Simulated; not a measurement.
# FO, PBE: a self-consistent calculation at fixed positions

Program: an electronic-structure code (development build), plane waves with its own PAW datasets. The system is an isolated atom, molecule or cluster in a periodic box.

## Input

Lengths are in Å, energies in eV and positions fractional. Keys for the starting density, mixing and convergence are left out.

```yaml
crystal:
  lattice:
    - [6.301306, 0.0, 0.0]
    - [0.0, 7.231238, 0.0]
    - [0.0, 0.0, 8.376225]
  atoms:
    - { symbol: F, position: [0.003483, 0.268859, 0.707027] }
    - { symbol: O, position: [0.980243, 0.212353, 0.84975] }
kpoints:
  mp_grid: { grid: [1, 1, 1], shift: [0.0, 0.0, 0.0] }
magnetization:
  spin_polarized: false
scf:
  occupations: { method: fermi_dirac }
  lower_state_search: "off"
hamiltonian:
  pseudopotentials: { kind: paw }
  xc: pbe
basis:
  ecutwfc: 420
```

## Result

- Free energy: -1369.0114 eV per cell, -684.5057 eV per atom (its zero depends on the PAW datasets)
- Energy extrapolated to zero smearing: -1368.8990 eV per cell
- Valence electrons: 13
- k-points at the start of the run: 1
- Spin: not polarised

Electrons near each atom are the smooth valence density's integral over a sphere (radii in Å: F 0.96, O 0.95). The spheres may overlap, only waves up to 11 Å⁻¹ are summed, and the values aren't ionic charges.

| Atom | Electrons |
|---|---|
| F 1 | 6.87 |
| O 2 | 5.72 |

Long-wave Fourier components of the smooth valence density, as its integral over the cell times exp(-iG·r), in electrons:

| h k l | d, Å | Re | Im |
|---|---|---|---|
| 0 0 1 | 8.376 | 1.62 | 11.1 |
| 0 1 0 | 7.231 | 0.56 | -12.0 |
| 1 0 0 | 6.301 | 12.0 | 0.55 |
| 0 1 1 | 5.474 | 11.3 | -1.10 |
| 0 1 -1 | 5.474 | -9.36 | -1.73 |
| 1 0 1 | 5.035 | 1.02 | 10.7 |
| 1 0 -1 | 5.035 | 1.83 | -9.84 |
| 1 1 0 | 4.751 | 0.98 | -11.0 |
| 1 -1 0 | 4.751 | -0.01 | 11.3 |
| 0 0 2 | 4.188 | -6.62 | 1.70 |
| 1 1 1 | 4.132 | 10.7 | -0.54 |
| 1 1 -1 | 4.132 | -8.17 | -1.79 |
| 1 -1 1 | 4.132 | -9.21 | 1.23 |
| 1 -1 -1 | 4.132 | 10.2 | 1.42 |

This state isn't known to be the ground state.
